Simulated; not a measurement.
# YbP2Co2, r2SCAN: a self-consistent calculation at fixed positions

Program: an electronic-structure code (development build), plane waves with its own PAW datasets. The cell is a known structure type with other elements put in, at an estimated volume. It was generated, and needn't be a real material.

## Input

Lengths are in Å, energies in eV and positions fractional. Keys for the starting density, mixing and convergence are left out.

```yaml
crystal:
  lattice:
    - [0.0, 3.840915, 0.0]
    - [3.840915, 0.0, 0.0]
    - [1.920458, 1.920458, -4.671762]
  atoms:
    - { symbol: Yb, position: [0.0, 0.0, 0.0] }
    - { symbol: P, position: [0.375, 0.375, 0.25] }
    - { symbol: P, position: [0.625, 0.625, 0.75] }
    - { symbol: Co, position: [0.75, 0.25, 0.5] }
    - { symbol: Co, position: [0.25, 0.75, 0.5] }
kpoints:
  mp_grid: { grid: [5, 5, 4], shift: [0.5, 0.5, 0.5] }
magnetization:
  spin_polarized: false
scf:
  occupations: { method: fermi_dirac }
  lower_state_search: "off"
hamiltonian:
  pseudopotentials: { kind: paw }
  xc: r2scan
basis:
  ecutwfc: 500
```

## Result

- Free energy: -25591.9403 eV per cell, -5118.3881 eV per atom (its zero depends on the PAW datasets)
- Energy extrapolated to zero smearing: -25591.8369 eV per cell
- Valence electrons: 68
- k-points at the start of the run: 30
- Spin: not polarised

Electrons near each atom are the smooth valence density's integral over a sphere (radii in Å: Yb 1.40, P 1.39, Co 1.39). The spheres may overlap, only waves up to 11 Å⁻¹ are summed, and the values aren't ionic charges.

| Atom | Electrons |
|---|---|
| Yb 1 | 22.20 |
| P 2 | 5.14 |
| P 3 | 5.14 |
| Co 4 | 17.35 |
| Co 5 | 17.35 |

Long-wave Fourier components of the smooth valence density, as its integral over the cell times exp(-iG·r), in electrons:

| h k l | d, Å | Re | Im |
|---|---|---|---|
| 0 0 1 | 4.672 | -9.75 | 0.00 |
| 0 1 0 | 3.553 | 14.6 | 0.00 |
| 0 1 1 | 3.553 | 14.6 | 0.00 |
| 1 0 0 | 3.553 | 14.6 | 0.00 |
| 1 0 1 | 3.553 | 14.6 | 0.00 |
| 1 -1 0 | 2.716 | -5.84 | 0.00 |
| 1 1 1 | 2.716 | -5.84 | 0.00 |
| 0 1 2 | 2.419 | 15.5 | 0.00 |
| 1 0 2 | 2.419 | 15.5 | 0.00 |
| 0 1 -1 | 2.419 | 15.5 | 0.00 |
| 1 0 -1 | 2.419 | 15.5 | 0.00 |
| 1 1 0 | 2.348 | 35.6 | 0.00 |
| 1 1 2 | 2.348 | 35.6 | 0.00 |
| 1 -1 1 | 2.348 | 35.6 | 0.00 |

This state isn't known to be the ground state.
